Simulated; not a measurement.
# Pt4Sb4Fe4, PBE: a self-consistent calculation at fixed positions

Program: an electronic-structure code (development build), plane waves with its own PAW datasets. The cell is strained, with displaced atoms. It was generated, and needn't be a real material.

## Input

Lengths are in Å, energies in eV and positions fractional. Keys for the starting density, mixing and convergence are left out.

```yaml
crystal:
  lattice:
    - [6.489366, 0.060517, -0.010857]
    - [0.060517, 6.531989, 0.006015]
    - [-0.010857, 0.006015, 6.642239]
  atoms:
    - { symbol: Pt, position: [0.00409, 0.996969, 0.979073] }
    - { symbol: Pt, position: [0.527343, 0.005207, 0.489699] }
    - { symbol: Pt, position: [0.490982, 0.523549, 0.017561] }
    - { symbol: Pt, position: [0.021718, 0.50708, 0.456463] }
    - { symbol: Sb, position: [0.37632, 0.386838, 0.389699] }
    - { symbol: Sb, position: [0.1425, 0.66676, 0.886642] }
    - { symbol: Sb, position: [0.867805, 0.139288, 0.635574] }
    - { symbol: Sb, position: [0.589534, 0.868792, 0.149399] }
    - { symbol: Fe, position: [0.58715, 0.612864, 0.576822] }
    - { symbol: Fe, position: [0.862028, 0.370053, 0.126468] }
    - { symbol: Fe, position: [0.139597, 0.864866, 0.439101] }
    - { symbol: Fe, position: [0.367659, 0.138637, 0.922018] }
kpoints:
  mp_grid: { grid: [3, 3, 3], shift: [0.0, 0.0, 0.5] }
magnetization:
  spin_polarized: false
scf:
  occupations: { method: fermi_dirac }
  lower_state_search: "off"
hamiltonian:
  pseudopotentials: { kind: paw }
  xc: pbe
basis:
  ecutwfc: 420
```

## Result

- Free energy: -93941.4759 eV per cell, -7828.4563 eV per atom (its zero depends on the PAW datasets)
- Energy extrapolated to zero smearing: -93940.9673 eV per cell
- Valence electrons: 196
- k-points at the start of the run: 14
- Spin: not polarised

Electrons near each atom are the smooth valence density's integral over a sphere (radii in Å: Pt 1.40, Sb 1.40, Fe 1.40). The spheres may overlap, only waves up to 11 Å⁻¹ are summed, and the values aren't ionic charges.

| Atom | Electrons |
|---|---|
| Pt 1 | 17.05 |
| Pt 2 | 17.08 |
| Pt 3 | 17.05 |
| Pt 4 | 16.99 |
| Sb 5 | 13.24 |
| Sb 6 | 13.13 |
| Sb 7 | 13.06 |
| Sb 8 | 13.17 |
| Fe 9 | 15.28 |
| Fe 10 | 15.11 |
| Fe 11 | 15.18 |
| Fe 12 | 15.14 |

Long-wave Fourier components of the smooth valence density, as its integral over the cell times exp(-iG·r), in electrons:

| h k l | d, Å | Re | Im |
|---|---|---|---|
| 0 0 1 | 6.642 | -4.07 | -7.85 |
| 0 1 0 | 6.531 | -1.05 | 3.89 |
| 1 0 0 | 6.489 | -6.83 | -6.82 |
| 0 1 1 | 4.661 | 3.81 | 3.15 |
| 0 1 -1 | 4.653 | 3.79 | -17.2 |
| 1 0 -1 | 4.649 | -2.19 | -7.59 |
| 1 1 0 | 4.646 | 11.8 | -3.44 |
| 1 0 1 | 4.634 | 5.45 | 2.57 |
| 1 -1 0 | 4.561 | -4.10 | 1.93 |
| 1 1 -1 | 3.809 | 19.1 | -18.1 |
| 1 1 1 | 3.805 | 9.83 | 7.12 |
| 1 -1 -1 | 3.766 | 15.2 | -13.4 |
| 1 -1 1 | 3.753 | 20.4 | 3.00 |
| 0 0 2 | 3.321 | 66.0 | 4.90 |

This state isn't known to be the ground state.
